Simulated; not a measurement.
# TlF6Rb2, PBEsol: a self-consistent calculation at fixed positions

Program: an electronic-structure code (development build), plane waves with its own PAW datasets. The cell is a known structure type with other elements put in, at an estimated volume. It was generated, and needn't be a real material.

## Input

Lengths are in Å, energies in eV and positions fractional. Keys for the starting density, mixing and convergence are left out.

```yaml
crystal:
  lattice:
    - [3.072422, 5.321588, 0.0]
    - [-3.072422, 5.321588, 0.0]
    - [0.0, 0.0, 4.859072]
  atoms:
    - { symbol: Tl, position: [0.0, 0.0, 0.0] }
    - { symbol: F, position: [0.156, 0.688, 0.202] }
    - { symbol: F, position: [0.156, 0.156, 0.202] }
    - { symbol: F, position: [0.688, 0.156, 0.202] }
    - { symbol: F, position: [0.844, 0.312, 0.798] }
    - { symbol: F, position: [0.312, 0.844, 0.798] }
    - { symbol: F, position: [0.844, 0.844, 0.798] }
    - { symbol: Rb, position: [0.33333, 0.33334, 0.669] }
    - { symbol: Rb, position: [0.66667, 0.66666, 0.331] }
kpoints:
  mp_grid: { grid: [4, 4, 4], shift: [0.0, 0.0, 0.0] }
magnetization:
  spin_polarized: false
scf:
  occupations: { method: fermi_dirac }
  lower_state_search: "off"
hamiltonian:
  pseudopotentials: { kind: paw }
  xc: pbesol
basis:
  ecutwfc: 420
```

## Result

- Free energy: -22531.8852 eV per cell, -2503.5428 eV per atom (its zero depends on the PAW datasets)
- Energy extrapolated to zero smearing: -22531.7827 eV per cell
- Valence electrons: 73
- k-points at the start of the run: 13
- Spin: not polarised

Electrons near each atom are the smooth valence density's integral over a sphere (radii in Å: Tl 1.40, F 0.96, Rb 1.40). The spheres may overlap, only waves up to 11 Å⁻¹ are summed, and the values aren't ionic charges.

| Atom | Electrons |
|---|---|
| Tl 1 | 12.54 |
| F 2 | 6.72 |
| F 3 | 6.72 |
| F 4 | 6.72 |
| F 5 | 6.72 |
| F 6 | 6.72 |
| F 7 | 6.72 |
| Rb 8 | 7.44 |
| Rb 9 | 7.44 |

Long-wave Fourier components of the smooth valence density, as its integral over the cell times exp(-iG·r), in electrons:

| h k l | d, Å | Re | Im |
|---|---|---|---|
| 0 1 0 | 5.322 | 13.0 | 0.00 |
| 1 1 0 | 5.322 | 13.0 | 0.00 |
| 1 0 0 | 5.322 | 13.0 | 0.00 |
| 0 0 1 | 4.859 | 15.0 | 0.00 |
| 0 1 1 | 3.588 | 12.3 | 0.00 |
| 0 1 -1 | 3.588 | 13.7 | 0.00 |
| 1 1 1 | 3.588 | 13.7 | 0.00 |
| 1 1 -1 | 3.588 | 12.3 | 0.00 |
| 1 0 1 | 3.588 | 12.3 | 0.00 |
| 1 0 -1 | 3.588 | 13.7 | 0.00 |
| 1 2 0 | 3.072 | 4.86 | 0.00 |
| 1 -1 0 | 3.072 | 4.86 | 0.00 |
| 2 1 0 | 3.072 | 4.86 | 0.00 |
| 0 2 0 | 2.661 | -12.6 | 0.00 |

This state isn't known to be the ground state.
